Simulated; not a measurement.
# Ba2S6, PBEsol: a self-consistent calculation at fixed positions

Program: an electronic-structure code (development build), plane waves with its own PAW datasets. The cell is a known structure type with other elements put in, at an estimated volume, with no exact symmetry. It was generated, and needn't be a real material.

## Input

Lengths are in Å, energies in eV and positions fractional. Keys for the starting density, mixing and convergence are left out.

```yaml
crystal:
  lattice:
    - [7.09449822, 0.18989951, 0.0590784]
    - [0.18989951, 7.15232111, 0.07376215]
    - [0.03448468, 0.04305504, 4.16433591]
  atoms:
    - { symbol: Ba, position: [0.989834, 0.993198, 0.046209] }
    - { symbol: Ba, position: [0.509576, 0.506781, 0.022728] }
    - { symbol: S, position: [0.199548, 0.688907, 0.485025] }
    - { symbol: S, position: [0.680721, 0.832186, 0.54877] }
    - { symbol: S, position: [0.798998, 0.305977, 0.502016] }
    - { symbol: S, position: [0.317482, 0.1904, 0.510705] }
    - { symbol: S, position: [0.030493, 0.482277, 0.258591] }
    - { symbol: S, position: [0.484718, 0.99099, 0.832243] }
kpoints:
  mp_grid: { grid: [3, 3, 4], shift: [0.0, 0.5, 0.5] }
magnetization:
  spin_polarized: false
scf:
  occupations: { method: methfessel_paxton, width: 0.0358 }
  lower_state_search: "off"
hamiltonian:
  pseudopotentials: { kind: paw }
  xc: pbesol
basis:
  ecutwfc: 420
```

## Result

- Free energy: -17042.8485 eV per cell, -2130.3561 eV per atom (its zero depends on the PAW datasets)
- Energy extrapolated to zero smearing: -17042.8485 eV per cell
- Valence electrons: 56
- k-points at the start of the run: 18
- Spin: not polarised

Electrons near each atom are the smooth valence density's integral over a sphere (radii in Å: Ba 1.40, S 1.32). The spheres may overlap, only waves up to 11 Å⁻¹ are summed, and the values aren't ionic charges.

| Atom | Electrons |
|---|---|
| Ba 1 | 7.33 |
| Ba 2 | 7.34 |
| S 3 | 5.25 |
| S 4 | 5.33 |
| S 5 | 5.17 |
| S 6 | 5.19 |
| S 7 | 5.17 |
| S 8 | 5.31 |

Long-wave Fourier components of the smooth valence density, as its integral over the cell times exp(-iG·r), in electrons:

| h k l | d, Å | Re | Im |
|---|---|---|---|
| 0 1 0 | 7.144 | 0.76 | -0.01 |
| 1 0 0 | 7.086 | -1.23 | -0.50 |
| 1 1 0 | 5.170 | 2.19 | 0.44 |
| 1 -1 0 | 4.903 | 1.03 | 1.66 |
| 0 0 1 | 4.163 | -3.27 | -1.68 |
| 0 1 1 | 3.629 | 0.43 | 6.97 |
| 1 0 1 | 3.615 | -2.56 | -6.67 |
| 0 2 0 | 3.572 | 6.16 | 1.50 |
| 0 1 -1 | 3.566 | 2.01 | -5.05 |
| 1 0 -1 | 3.565 | 0.05 | 7.64 |
| 2 0 0 | 3.543 | 5.16 | -0.64 |
| 1 1 1 | 3.284 | 8.28 | -3.31 |
| 1 2 0 | 3.260 | -7.66 | 0.85 |
| 2 1 0 | 3.243 | 7.26 | 2.76 |

This state isn't known to be the ground state.
